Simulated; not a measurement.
# Pd12Hg15, a composed functional: a self-consistent calculation at fixed positions

Program: an electronic-structure code (development build), plane waves with its own PAW datasets. The cell is a crystal's, with a point defect. It was generated, and needn't be a real material.

## Input

Lengths are in Å, energies in eV and positions fractional. Keys for the starting density, mixing and convergence are left out.

```yaml
crystal:
  lattice:
    - [-5.136215, 10.209382, 5.324794]
    - [5.21878, 0.130743, 5.145873]
    - [5.420465, 5.282287, -0.070942]
  atoms:
    - { symbol: Pd, position: [0.038648, 0.165931, 0.155171] }
    - { symbol: Pd, position: [0.546058, 0.682034, 0.111926] }
    - { symbol: Pd, position: [0.427642, 0.321144, 0.832402] }
    - { symbol: Pd, position: [0.935462, 0.814491, 0.892404] }
    - { symbol: Pd, position: [0.240919, 0.737223, 0.526869] }
    - { symbol: Pd, position: [0.748006, 0.26871, 0.49842] }
    - { symbol: Pd, position: [0.00061, 0.464406, 0.515598] }
    - { symbol: Pd, position: [0.491829, 0.990771, 0.534107] }
    - { symbol: Pd, position: [0.24823, 0.780391, 0.995114] }
    - { symbol: Pd, position: [0.750336, 0.222153, 0.032009] }
    - { symbol: Pd, position: [0.250036, 0.275923, 0.475731] }
    - { symbol: Pd, position: [0.746485, 0.761896, 0.497436] }
    - { symbol: Hg, position: [0.145818, 0.392111, 0.258424] }
    - { symbol: Hg, position: [0.61499, 0.931675, 0.25207] }
    - { symbol: Hg, position: [0.144348, 0.865852, 0.749436] }
    - { symbol: Hg, position: [0.655806, 0.343011, 0.733132] }
    - { symbol: Hg, position: [0.122393, 0.392789, 0.673697] }
    - { symbol: Hg, position: [0.634802, 0.881445, 0.696279] }
    - { symbol: Hg, position: [0.865783, 0.160067, 0.767853] }
    - { symbol: Hg, position: [0.365385, 0.657585, 0.231946] }
    - { symbol: Hg, position: [0.836721, 0.070046, 0.255146] }
    - { symbol: Hg, position: [0.368948, 0.128938, 0.717296] }
    - { symbol: Hg, position: [0.846434, 0.614363, 0.756431] }
    - { symbol: Hg, position: [0.146747, 0.845376, 0.268955] }
    - { symbol: Hg, position: [0.625342, 0.349638, 0.263506] }
    - { symbol: Hg, position: [0.357523, 0.153533, 0.252051] }
    - { symbol: Hg, position: [0.85335, 0.6215, 0.282161] }
kpoints:
  mp_grid: { grid: [2, 3, 3], shift: [0.5, 0.5, 0.0] }
magnetization:
  spin_polarized: false
scf:
  occupations: { method: fermi_dirac }
  lower_state_search: "off"
hamiltonian:
  pseudopotentials: { kind: paw }
  xc: { exchange: { rpw86: 0.23, b88: 0.77 }, correlation: lyp }
basis:
  ecutwfc: 420
```

## Result

- Free energy: -291638.2963 eV per cell, -10801.4184 eV per atom (its zero depends on the PAW datasets)
- Energy extrapolated to zero smearing: -291638.1409 eV per cell
- Valence electrons: 516
- k-points at the start of the run: 9
- Spin: not polarised

Electrons near each atom are the smooth valence density's integral over a sphere (radii in Å: Pd 1.40, Hg 1.40). The spheres may overlap, only waves up to 11 Å⁻¹ are summed, and the values aren't ionic charges.

| Atom | Electrons |
|---|---|
| Pd 1 | 17.31 |
| Pd 2 | 17.73 |
| Pd 3 | 17.46 |
| Pd 4 | 17.53 |
| Pd 5 | 17.67 |
| Pd 6 | 18.02 |
| Pd 7 | 18.12 |
| Pd 8 | 17.70 |
| Pd 9 | 17.82 |
| Pd 10 | 18.56 |
| Pd 11 | 18.16 |
| Pd 12 | 18.44 |
| Hg 13 | 19.04 |
| Hg 14 | 18.95 |
| Hg 15 | 18.94 |
| Hg 16 | 19.06 |
| Hg 17 | 19.33 |
| Hg 18 | 19.06 |
| Hg 19 | 19.06 |
| Hg 20 | 19.10 |
| Hg 21 | 19.73 |
| Hg 22 | 19.18 |
| Hg 23 | 18.81 |
| Hg 24 | 18.98 |
| Hg 25 | 18.89 |
| Hg 26 | 18.75 |
| Hg 27 | 18.96 |

Long-wave Fourier components of the smooth valence density, as its integral over the cell times exp(-iG·r), in electrons:

| h k l | d, Å | Re | Im |
|---|---|---|---|
| 1 0 0 | 12.017 | 6.26 | 15.2 |
| 0 1 1 | 6.392 | 23.1 | 15.6 |
| 1 0 1 | 6.329 | -12.7 | 14.7 |
| 0 1 0 | 6.216 | 17.5 | -16.6 |
| 0 0 1 | 6.182 | -45.9 | -18.1 |
| 1 1 1 | 6.074 | 64.1 | -21.6 |
| 2 0 0 | 6.008 | -63.2 | -12.3 |
| 1 -1 0 | 5.875 | -41.4 | -8.47 |
| 1 -1 -1 | 5.293 | -21.4 | 3.23 |
| 1 1 0 | 5.224 | -11.8 | 12.5 |
| 2 0 1 | 5.157 | 16.1 | 28.3 |
| 1 0 -1 | 4.926 | 11.6 | -6.28 |
| 2 1 1 | 4.790 | -3.80 | 33.7 |
| 2 -1 0 | 4.667 | -11.0 | 8.69 |

This state isn't known to be the ground state.
